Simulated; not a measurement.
# K2Cu2As2, a composed functional: a self-consistent calculation at fixed positions

Program: an electronic-structure code (development build), plane waves with its own PAW datasets. The cell is a known structure type with other elements put in, at an estimated volume. It was generated, and needn't be a real material.

## Input

Lengths are in Å, energies in eV and positions fractional. Keys for the starting density, mixing and convergence are left out.

```yaml
crystal:
  lattice:
    - [4.261695, 0.0, 0.0]
    - [-2.130847, 3.690738, 0.0]
    - [0.0, 0.0, 10.310682]
  atoms:
    - { symbol: K, position: [0.0, 0.0, 0.0], spin: 0.0 }
    - { symbol: K, position: [0.0, 0.0, 0.5], spin: 0.0 }
    - { symbol: Cu, position: [0.3333, 0.6667, 0.75], spin: 1.0 }
    - { symbol: Cu, position: [0.6666, 0.3333, 0.25], spin: 1.0 }
    - { symbol: As, position: [0.3333, 0.6667, 0.25], spin: 0.0 }
    - { symbol: As, position: [0.6666, 0.3333, 0.75], spin: 0.0 }
kpoints:
  mp_grid: { grid: [3, 3, 1], shift: [0, 0, 0] }
magnetization:
  spin_polarized: true
scf:
  occupations: { method: fermi_dirac }
hamiltonian:
  pseudopotentials: { kind: paw }
  xc: { preset: r2scan0, exx: 0.101 }
basis:
  ecutwfc: 500
```

## Result

The hybrid ran on the mesh above. Its free energy and density were then corrected to a 5×5×2 mesh, by adding the change that an r2SCAN run showed between the two meshes.

- Free energy: -26075.5897 eV per cell, -4345.9316 eV per atom (its zero depends on the PAW datasets)
- Valence electrons: 86
- k-points at the start of the run: 4
- Spin: collinear
- Total spin moment of the cell: about 1.2 μB

Electrons near each atom are the smooth valence density's integral over a sphere (radii in Å: K 1.40, Cu 1.40, As 1.40). The spheres may overlap, only waves up to 11 Å⁻¹ are summed, and the values aren't ionic charges. The spin moments are the program's own, from other spheres that don't overlap.

| Atom | Electrons | Spin moment, μB |
|---|---|---|
| K 1 | 7.83 | 0.01 |
| K 2 | 7.83 | 0.01 |
| Cu 3 | 18.47 | 0.11 |
| Cu 4 | 18.47 | 0.11 |
| As 5 | 14.03 | 0.19 |
| As 6 | 14.03 | 0.19 |

Long-wave Fourier components of the smooth valence density, as its integral over the cell times exp(-iG·r), in electrons:

| h k l | d, Å | Re | Im |
|---|---|---|---|
| 0 0 2 | 5.155 | -46.3 | 0.00 |
| 0 1 0 | 3.691 | -15.3 | 0.00 |
| 1 0 0 | 3.691 | -15.3 | 0.00 |
| 1 -1 0 | 3.691 | -15.3 | 0.00 |
| 0 1 1 | 3.475 | -7.69 | 0.00 |
| 0 1 -1 | 3.475 | 7.69 | 0.00 |
| 1 0 1 | 3.475 | 7.69 | 0.00 |
| 1 0 -1 | 3.475 | -7.69 | 0.00 |
| 1 -1 1 | 3.475 | -7.69 | 0.00 |
| 1 -1 -1 | 3.475 | 7.69 | 0.00 |
| 0 1 2 | 3.001 | 34.7 | 0.00 |
| 0 1 -2 | 3.001 | 34.7 | 0.00 |
| 1 0 2 | 3.001 | 34.7 | 0.00 |
| 1 0 -2 | 3.001 | 34.7 | 0.00 |

This state isn't known to be the ground state.
